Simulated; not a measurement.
# Pb2Cd3S2, PBE: a self-consistent calculation at fixed positions

Program: an electronic-structure code (development build), plane waves with its own PAW datasets. The cell is a known structure type with other elements put in, then strained and with its atoms displaced. It was generated, and needn't be a real material.

## Input

Lengths are in Å, energies in eV and positions fractional. Keys for the starting density, mixing and convergence are left out.

```yaml
crystal:
  lattice:
    - [2.972455, -1.714036, -4.899843]
    - [0.043132, 3.552587, -4.917449]
    - [2.986786, 1.772115, 4.888085]
  atoms:
    - { symbol: Pb, position: [0.045521, 0.94951, 0.98447] }
    - { symbol: Pb, position: [0.486026, 0.508021, 0.487601] }
    - { symbol: Cd, position: [0.529482, 0.98593, 0.454581] }
    - { symbol: Cd, position: [0.953905, 0.511046, 0.48291] }
    - { symbol: Cd, position: [0.009867, 0.993881, 0.580531] }
    - { symbol: S, position: [0.404279, 0.261602, 0.862965] }
    - { symbol: S, position: [0.750446, 0.702635, 0.160756] }
kpoints:
  mp_grid: { grid: [4, 4, 4], shift: [0.5, 0.5, 0.0] }
magnetization:
  spin_polarized: false
scf:
  occupations: { method: fermi_dirac }
  lower_state_search: "off"
hamiltonian:
  pseudopotentials: { kind: paw }
  xc: pbe
basis:
  ecutwfc: 420
```

## Result

- Free energy: -50376.4560 eV per cell, -7196.6366 eV per atom (its zero depends on the PAW datasets)
- Energy extrapolated to zero smearing: -50376.4083 eV per cell
- Valence electrons: 100
- k-points at the start of the run: 32
- Spin: not polarised

Electrons near each atom are the smooth valence density's integral over a sphere (radii in Å: Pb 1.40, Cd 1.40, S 1.32). The spheres may overlap, only waves up to 11 Å⁻¹ are summed, and the values aren't ionic charges.

| Atom | Electrons |
|---|---|
| Pb 1 | 12.14 |
| Pb 2 | 12.04 |
| Cd 3 | 19.19 |
| Cd 4 | 19.06 |
| Cd 5 | 19.04 |
| S 6 | 5.22 |
| S 7 | 5.60 |

Long-wave Fourier components of the smooth valence density, as its integral over the cell times exp(-iG·r), in electrons:

| h k l | d, Å | Re | Im |
|---|---|---|---|
| 0 1 0 | 4.996 | 14.8 | 7.04 |
| 0 0 1 | 4.921 | -42.6 | 1.49 |
| 1 1 -1 | 4.902 | 17.7 | -12.6 |
| 1 0 0 | 4.859 | 12.4 | 4.87 |
| 1 1 0 | 4.281 | -1.70 | 0.66 |
| 1 0 -1 | 4.279 | -4.23 | -17.6 |
| 0 1 -1 | 4.221 | -1.34 | -8.46 |
| 0 1 1 | 3.063 | 7.15 | 5.07 |
| 1 2 -1 | 3.032 | 7.58 | -11.0 |
| 1 -1 0 | 3.012 | 5.59 | -8.58 |
| 1 1 -2 | 2.998 | 2.37 | 16.4 |
| 2 1 -1 | 2.991 | 6.40 | 1.54 |
| 1 0 1 | 2.979 | 6.27 | 1.98 |
| 1 2 0 | 2.609 | 14.4 | 3.57 |

This state isn't known to be the ground state.
